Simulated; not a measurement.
# Si2H2Sr, a composed functional: a self-consistent calculation at fixed positions

Program: an electronic-structure code (development build), plane waves with its own PAW datasets. The cell is a known structure type with other elements put in, at an estimated volume. It was generated, and needn't be a real material.

## Input

Lengths are in Å, energies in eV and positions fractional. Keys for the starting density, mixing and convergence are left out.

```yaml
crystal:
  lattice:
    - [2.176817, 3.770355, 0.0]
    - [-2.176817, 3.770355, 0.0]
    - [0.0, 0.0, 4.65668]
  atoms:
    - { symbol: Si, position: [0.3333, 0.3334, 0.4656] }
    - { symbol: Si, position: [0.6667, 0.6666, 0.5344] }
    - { symbol: H, position: [0.3333, 0.3334, 0.1067] }
    - { symbol: H, position: [0.6667, 0.6666, 0.8933] }
    - { symbol: Sr, position: [0.0, 0.0, 0.0] }
kpoints:
  mp_grid: { grid: [3, 3, 2], shift: [0, 0, 0] }
magnetization:
  spin_polarized: false
scf:
  occupations: { method: fermi_dirac }
hamiltonian:
  pseudopotentials: { kind: paw }
  xc:
    exchange: pbe
    correlation: pbe
    exx: { coeff: 0.362, omega: 0.282 }
basis:
  ecutwfc: 420
```

## Result

The hybrid ran on the mesh above. Its free energy and density were then corrected to a 5×5×4 mesh, by adding the change that a PBE run showed between the two meshes.

- Free energy: -4853.1954 eV per cell, -970.6391 eV per atom (its zero depends on the PAW datasets)
- Valence electrons: 20
- k-points at the start of the run: 8
- Spin: not polarised

Electrons near each atom are the smooth valence density's integral over a sphere (radii in Å: Si 1.40, H 0.66, Sr 1.40). The spheres may overlap, only waves up to 11 Å⁻¹ are summed, and the values aren't ionic charges.

| Atom | Electrons |
|---|---|
| Si 1 | 3.37 |
| Si 2 | 3.37 |
| H 3 | 0.68 |
| H 4 | 0.68 |
| Sr 5 | 8.04 |

Long-wave Fourier components of the smooth valence density, as its integral over the cell times exp(-iG·r), in electrons:

| h k l | d, Å | Re | Im |
|---|---|---|---|
| 0 0 1 | 4.657 | 3.50 | 0.00 |
| 0 1 0 | 3.770 | 3.25 | 0.00 |
| 1 0 0 | 3.770 | 3.25 | 0.00 |
| 1 1 0 | 3.770 | 3.25 | 0.00 |
| 0 1 1 | 2.930 | 3.85 | 0.00 |
| 0 1 -1 | 2.930 | 5.85 | 0.00 |
| 1 0 1 | 2.930 | 3.85 | 0.00 |
| 1 0 -1 | 2.930 | 5.85 | 0.00 |
| 1 1 1 | 2.930 | 5.85 | 0.00 |
| 1 1 -1 | 2.930 | 3.85 | 0.00 |
| 0 0 2 | 2.328 | 4.07 | 0.00 |
| 1 2 0 | 2.177 | 4.15 | 0.00 |
| 1 -1 0 | 2.177 | 4.15 | 0.00 |
| 2 1 0 | 2.177 | 4.15 | 0.00 |

This state isn't known to be the ground state.
